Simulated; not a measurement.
# I2CH2, a composed functional: a self-consistent calculation at fixed positions

Program: an electronic-structure code (development build), plane waves with its own PAW datasets. The cell matches entry 2100678 of the Crystallography Open Database, at 1.037 times its volume per atom.

## Input

Lengths are in Å, energies in eV and positions fractional. Keys for the starting density, mixing and convergence are left out.

```yaml
crystal:
  lattice:
    - [-3.750708, 0.0, 2.426345]
    - [3.750708, 0.0, 2.426345]
    - [0.0, 6.648636, 2.426345]
  atoms:
    - { symbol: I, position: [0.10695, 0.10695, 0.27046] }
    - { symbol: I, position: [0.37741, 0.37741, 0.72954] }
    - { symbol: C, position: [0.99674, 0.99674, 0.0] }
    - { symbol: H, position: [0.76458, 0.98842, 0.0] }
    - { symbol: H, position: [0.98842, 0.76458, 0.0] }
kpoints:
  mp_grid: { grid: [5, 5, 3], shift: [0.0, 0.0, 0.5] }
magnetization:
  spin_polarized: false
scf:
  occupations: { method: fermi_dirac }
  lower_state_search: "off"
hamiltonian:
  pseudopotentials: { kind: paw }
  xc: { exchange: { b88: 0.75, rpbe: 0.25 }, correlation: lyp }
basis:
  ecutwfc: 420
```

## Result

- Free energy: -15338.1343 eV per cell, -3067.6269 eV per atom (its zero depends on the PAW datasets)
- Energy extrapolated to zero smearing: -15338.1343 eV per cell
- Valence electrons: 40
- k-points at the start of the run: 24
- Spin: not polarised

Electrons near each atom are the smooth valence density's integral over a sphere (radii in Å: I 1.40, C 1.06, H 0.66). The spheres may overlap, only waves up to 11 Å⁻¹ are summed, and the values aren't ionic charges.

| Atom | Electrons |
|---|---|
| I 1 | 15.11 |
| I 2 | 15.11 |
| C 3 | 4.30 |
| H 4 | 0.97 |
| H 5 | 0.97 |

Long-wave Fourier components of the smooth valence density, as its integral over the cell times exp(-iG·r), in electrons:

| h k l | d, Å | Re | Im |
|---|---|---|---|
| 0 0 1 | 6.649 | 1.44 | 0.00 |
| 0 1 0 | 3.896 | 4.44 | -15.2 |
| 0 1 1 | 3.896 | 4.44 | -15.2 |
| 1 0 0 | 3.896 | 4.44 | -15.2 |
| 1 0 1 | 3.896 | 4.44 | -15.2 |
| 1 -1 0 | 3.751 | 26.7 | 0.00 |
| 0 0 2 | 3.324 | -17.5 | 0.00 |
| 1 -1 1 | 3.267 | 0.12 | 0.00 |
| 1 -1 -1 | 3.267 | 0.12 | 0.00 |
| 0 1 2 | 3.000 | 2.14 | 17.5 |
| 0 1 -1 | 3.000 | 2.14 | 17.5 |
| 1 0 2 | 3.000 | 2.14 | 17.5 |
| 1 0 -1 | 3.000 | 2.14 | 17.5 |
| 1 -1 2 | 2.488 | -14.2 | 0.00 |

This state isn't known to be the ground state.
